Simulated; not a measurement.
# Au10In6, a composed functional: a self-consistent calculation at fixed positions

Program: an electronic-structure code (development build), plane waves with its own PAW datasets. The cell is a known structure type with other elements put in, then strained and with its atoms displaced. It was generated, and needn't be a real material.

## Input

Lengths are in Å, energies in eV and positions fractional. Keys for the starting density, mixing and convergence are left out.

```yaml
crystal:
  lattice:
    - [11.321821, 0.115255, 0.017757]
    - [0.058569, 5.631227, -0.052707]
    - [0.00683, -0.039898, 4.363128]
  atoms:
    - { symbol: Au, position: [0.210942, 0.100883, 0.994323] }
    - { symbol: Au, position: [0.769463, 0.89658, 0.980674] }
    - { symbol: Au, position: [0.741748, 0.41673, 0.009361] }
    - { symbol: Au, position: [0.277293, 0.554665, 0.997071] }
    - { symbol: In, position: [0.153834, 0.358218, 0.525145] }
    - { symbol: In, position: [0.826969, 0.681806, 0.516735] }
    - { symbol: In, position: [0.637727, 0.148648, 0.503366] }
    - { symbol: In, position: [0.363933, 0.87966, 0.426933] }
    - { symbol: Au, position: [0.997674, 0.49702, 0.031036] }
    - { symbol: Au, position: [0.514717, 0.960322, 0.077727] }
    - { symbol: Au, position: [0.371547, 0.367686, 0.49373] }
    - { symbol: Au, position: [0.599232, 0.696953, 0.461396] }
    - { symbol: Au, position: [0.892802, 0.195727, 0.519778] }
    - { symbol: Au, position: [0.09483, 0.824942, 0.483069] }
    - { symbol: In, position: [0.98322, 0.000933, 0.983147] }
    - { symbol: In, position: [0.463908, 0.511041, 0.017954] }
kpoints:
  mp_grid: { grid: [2, 3, 4], shift: [0.5, 0.0, 0.5] }
magnetization:
  spin_polarized: false
scf:
  occupations: { method: gaussian, width: 0.0165 }
  lower_state_search: "off"
hamiltonian:
  pseudopotentials: { kind: paw }
  xc: { exchange: pbe, correlation: lyp }
basis:
  ecutwfc: 420
```

## Result

- Free energy: -164902.2919 eV per cell, -10306.3932 eV per atom (its zero depends on the PAW datasets)
- Energy extrapolated to zero smearing: -164902.2914 eV per cell
- Valence electrons: 268
- k-points at the start of the run: 12
- Spin: not polarised

Electrons near each atom are the smooth valence density's integral over a sphere (radii in Å: Au 1.40, In 1.40). The spheres may overlap, only waves up to 11 Å⁻¹ are summed, and the values aren't ionic charges.

| Atom | Electrons |
|---|---|
| Au 1 | 18.05 |
| Au 2 | 18.21 |
| Au 3 | 17.96 |
| Au 4 | 18.48 |
| In 5 | 11.82 |
| In 6 | 11.83 |
| In 7 | 11.68 |
| In 8 | 11.83 |
| Au 9 | 17.93 |
| Au 10 | 18.32 |
| Au 11 | 18.32 |
| Au 12 | 18.22 |
| Au 13 | 18.05 |
| Au 14 | 17.98 |
| In 15 | 11.92 |
| In 16 | 12.39 |

Long-wave Fourier components of the smooth valence density, as its integral over the cell times exp(-iG·r), in electrons:

| h k l | d, Å | Re | Im |
|---|---|---|---|
| 1 0 0 | 11.320 | 1.52 | 0.60 |
| 2 0 0 | 5.660 | -8.25 | 4.96 |
| 0 1 0 | 5.630 | -4.33 | 4.64 |
| 1 1 0 | 5.083 | -4.65 | 0.16 |
| 1 -1 0 | 5.000 | 13.0 | 20.2 |
| 0 0 1 | 4.362 | 9.96 | -13.7 |
| 1 0 1 | 4.075 | 0.86 | 14.1 |
| 1 0 -1 | 4.066 | 7.09 | -12.9 |
| 2 1 0 | 4.033 | 21.7 | -4.09 |
| 2 -1 0 | 3.951 | -4.22 | -23.8 |
| 3 0 0 | 3.773 | -0.11 | -3.22 |
| 0 1 -1 | 3.480 | -12.2 | 1.89 |
| 2 0 1 | 3.461 | -12.7 | -7.74 |
| 2 0 -1 | 3.450 | -8.48 | 15.5 |

This state isn't known to be the ground state.
